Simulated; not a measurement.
# Li2Au2Sn2, PBE: a self-consistent calculation at fixed positions

Program: an electronic-structure code (development build), plane waves with its own PAW datasets. The cell is strained, with displaced atoms. It was generated, and needn't be a real material.

## Input

Lengths are in Å, energies in eV and positions fractional. Keys for the starting density, mixing and convergence are left out.

```yaml
crystal:
  lattice:
    - [2.34397, 4.162921, 0.017738]
    - [-2.179304, 4.06785, 0.056739]
    - [-0.050409, 0.055577, 5.94817]
  atoms:
    - { symbol: Li, position: [0.933124, 0.04401, 0.000832] }
    - { symbol: Li, position: [0.036298, 0.949713, 0.517917] }
    - { symbol: Au, position: [0.339457, 0.326111, 0.236602] }
    - { symbol: Au, position: [0.674389, 0.658491, 0.749018] }
    - { symbol: Sn, position: [0.690455, 0.635019, 0.267734] }
    - { symbol: Sn, position: [0.270545, 0.406902, 0.748803] }
kpoints:
  mp_grid: { grid: [5, 5, 3], shift: [0.0, 0.5, 0.0] }
magnetization:
  spin_polarized: false
scf:
  occupations: { method: fermi_dirac }
  lower_state_search: "off"
hamiltonian:
  pseudopotentials: { kind: paw }
  xc: pbe
basis:
  ecutwfc: 420
```

## Result

- Free energy: -38758.1460 eV per cell, -6459.6910 eV per atom (its zero depends on the PAW datasets)
- Energy extrapolated to zero smearing: -38758.1120 eV per cell
- Valence electrons: 72
- k-points at the start of the run: 38
- Spin: not polarised

Electrons near each atom are the smooth valence density's integral over a sphere (radii in Å: Li 1.40, Au 1.40, Sn 1.40). The spheres may overlap, only waves up to 11 Å⁻¹ are summed, and the values aren't ionic charges.

| Atom | Electrons |
|---|---|
| Li 1 | 2.71 |
| Li 2 | 2.77 |
| Au 3 | 17.97 |
| Au 4 | 18.02 |
| Sn 5 | 12.35 |
| Sn 6 | 12.44 |

Long-wave Fourier components of the smooth valence density, as its integral over the cell times exp(-iG·r), in electrons:

| h k l | d, Å | Re | Im |
|---|---|---|---|
| 0 0 1 | 5.947 | -0.09 | 0.41 |
| 1 1 0 | 4.112 | -19.4 | 0.54 |
| 1 0 0 | 4.032 | -15.1 | 0.40 |
| 0 1 0 | 3.894 | -24.8 | 1.33 |
| 1 1 1 | 3.413 | 6.29 | 2.37 |
| 1 1 -1 | 3.353 | -6.25 | 1.51 |
| 1 0 -1 | 3.347 | 4.81 | -3.82 |
| 1 0 1 | 3.327 | -5.33 | 2.67 |
| 0 1 1 | 3.294 | -10.2 | -5.31 |
| 0 1 -1 | 3.222 | 10.6 | -0.43 |
| 0 0 2 | 2.973 | -35.4 | -0.89 |
| 1 1 2 | 2.431 | 21.1 | 0.17 |
| 1 0 -2 | 2.401 | 17.9 | 0.36 |
| 0 1 2 | 2.391 | 19.5 | -1.24 |

This state isn't known to be the ground state.
